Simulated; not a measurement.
# Te2LaRb, a composed functional: a self-consistent calculation at fixed positions

Program: an electronic-structure code (development build), plane waves with its own PAW datasets. The cell is a known structure type with other elements put in, then strained and with its atoms displaced. It was generated, and needn't be a real material.

## Input

Lengths are in Å, energies in eV and positions fractional. Keys for the starting density, mixing and convergence are left out.

```yaml
crystal:
  lattice:
    - [4.528504, 0.011127, 0.006363]
    - [-2.254616, 3.909996, 0.007367]
    - [0.005614, -2.587328, 8.522088]
  atoms:
    - { symbol: Te, position: [0.20002, 0.534166, 0.701436] }
    - { symbol: Te, position: [0.741295, 0.515041, 0.300877] }
    - { symbol: La, position: [0.481598, 0.039964, 0.527769] }
    - { symbol: Rb, position: [0.977203, 0.055073, 0.006187] }
kpoints:
  mp_grid: { grid: [5, 5, 2], shift: [0.0, 0.0, 0.5] }
magnetization:
  spin_polarized: false
scf:
  occupations: { method: fermi_dirac, width: 0.0412 }
  lower_state_search: "off"
hamiltonian:
  pseudopotentials: { kind: paw }
  xc:
    exchange: { pbe: { weight: 1.0, kappa: 1.21, mu: 0.1269 } }
    correlation: lda
basis:
  ecutwfc: 420
```

## Result

- Free energy: -23395.3962 eV per cell, -5848.8491 eV per atom (its zero depends on the PAW datasets)
- Energy extrapolated to zero smearing: -23395.3962 eV per cell
- Valence electrons: 52
- k-points at the start of the run: 25
- Spin: not polarised

Electrons near each atom are the smooth valence density's integral over a sphere (radii in Å: Te 1.40, La 1.40, Rb 1.40). The spheres may overlap, only waves up to 11 Å⁻¹ are summed, and the values aren't ionic charges.

| Atom | Electrons |
|---|---|
| Te 1 | 14.39 |
| Te 2 | 14.26 |
| La 3 | 8.27 |
| Rb 4 | 7.48 |

Long-wave Fourier components of the smooth valence density, as its integral over the cell times exp(-iG·r), in electrons:

| h k l | d, Å | Re | Im |
|---|---|---|---|
| 0 0 1 | 8.529 | -10.6 | 1.32 |
| 0 0 2 | 4.264 | -8.00 | -2.32 |
| 1 0 0 | 3.886 | 2.68 | 0.67 |
| 0 1 -1 | 3.867 | 7.83 | -2.45 |
| 1 -1 0 | 3.867 | -4.61 | -0.92 |
| 1 0 -1 | 3.750 | -11.2 | -1.69 |
| 0 1 0 | 3.750 | -11.9 | 0.30 |
| 1 -1 1 | 3.741 | -8.47 | -3.06 |
| 1 0 1 | 3.355 | 28.0 | 3.55 |
| 1 -1 -1 | 3.338 | 27.6 | 11.8 |
| 0 1 -2 | 3.332 | 25.1 | -3.05 |
| 0 1 1 | 3.118 | 4.99 | -0.67 |
| 1 0 -2 | 3.108 | 9.54 | 0.88 |
| 1 -1 2 | 3.107 | 13.2 | 6.19 |

This state isn't known to be the ground state.
